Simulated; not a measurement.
# Se4Mo2, a composed functional: a self-consistent calculation at fixed positions

Program: an electronic-structure code (development build), plane waves with its own PAW datasets. The cell matches entry 2310945 of the Crystallography Open Database, at 1.031 times its volume per atom.

## Input

Lengths are in Å, energies in eV and positions fractional. Keys for the starting density, mixing and convergence are left out.

```yaml
crystal:
  lattice:
    - [3.32123574, 0.0, 0.0]
    - [-1.66061787, 2.87627298, 0.0]
    - [0.0, 0.0, 13.0303957]
  atoms:
    - { symbol: Se, position: [0.3333, 0.6667, 0.625] }
    - { symbol: Se, position: [0.6666, 0.3333, 0.125] }
    - { symbol: Se, position: [0.3333, 0.6667, 0.875] }
    - { symbol: Se, position: [0.6667, 0.3334, 0.375] }
    - { symbol: Mo, position: [0.3333, 0.6667, 0.25] }
    - { symbol: Mo, position: [0.6666, 0.3333, 0.75] }
kpoints:
  mp_grid: { grid: [6, 6, 2], shift: [0.0, 0.0, 0.5] }
magnetization:
  spin_polarized: false
scf:
  occupations: { method: cold, width: 0.0719 }
  lower_state_search: "off"
hamiltonian:
  pseudopotentials: { kind: paw }
  xc: { exchange: { rpbe: 0.41, rpw86: 0.59 }, correlation: pbe }
basis:
  ecutwfc: 420
```

## Result

- Free energy: -31934.8317 eV per cell, -5322.4719 eV per atom (its zero depends on the PAW datasets)
- Energy extrapolated to zero smearing: -31934.8317 eV per cell
- Valence electrons: 92
- k-points at the start of the run: 36
- Spin: not polarised

Electrons near each atom are the smooth valence density's integral over a sphere (radii in Å: Se 1.40, Mo 1.40). The spheres may overlap, only waves up to 11 Å⁻¹ are summed, and the values aren't ionic charges.

| Atom | Electrons |
|---|---|
| Se 1 | 15.21 |
| Se 2 | 15.20 |
| Se 3 | 15.20 |
| Se 4 | 15.21 |
| Mo 5 | 12.86 |
| Mo 6 | 12.86 |

Long-wave Fourier components of the smooth valence density, as its integral over the cell times exp(-iG·r), in electrons:

| h k l | d, Å | Re | Im |
|---|---|---|---|
| 0 0 2 | 6.515 | -24.2 | 0.00 |
| 0 0 4 | 3.258 | -29.0 | 0.00 |
| 1 0 0 | 2.876 | -28.6 | -0.01 |
| 1 -1 0 | 2.876 | -28.6 | -0.01 |
| 0 1 0 | 2.876 | -28.6 | 0.00 |
| 1 0 1 | 2.809 | 13.1 | 0.00 |
| 1 0 -1 | 2.809 | -13.1 | 0.00 |
| 1 -1 1 | 2.809 | -13.1 | 0.00 |
| 1 -1 -1 | 2.809 | 13.1 | 0.00 |
| 0 1 1 | 2.809 | -13.1 | 0.00 |
| 0 1 -1 | 2.809 | 13.1 | -0.01 |
| 1 0 2 | 2.631 | 6.57 | 0.01 |
| 1 0 -2 | 2.631 | 6.58 | 0.00 |
| 1 -1 2 | 2.631 | 6.57 | 0.00 |

This state isn't known to be the ground state.
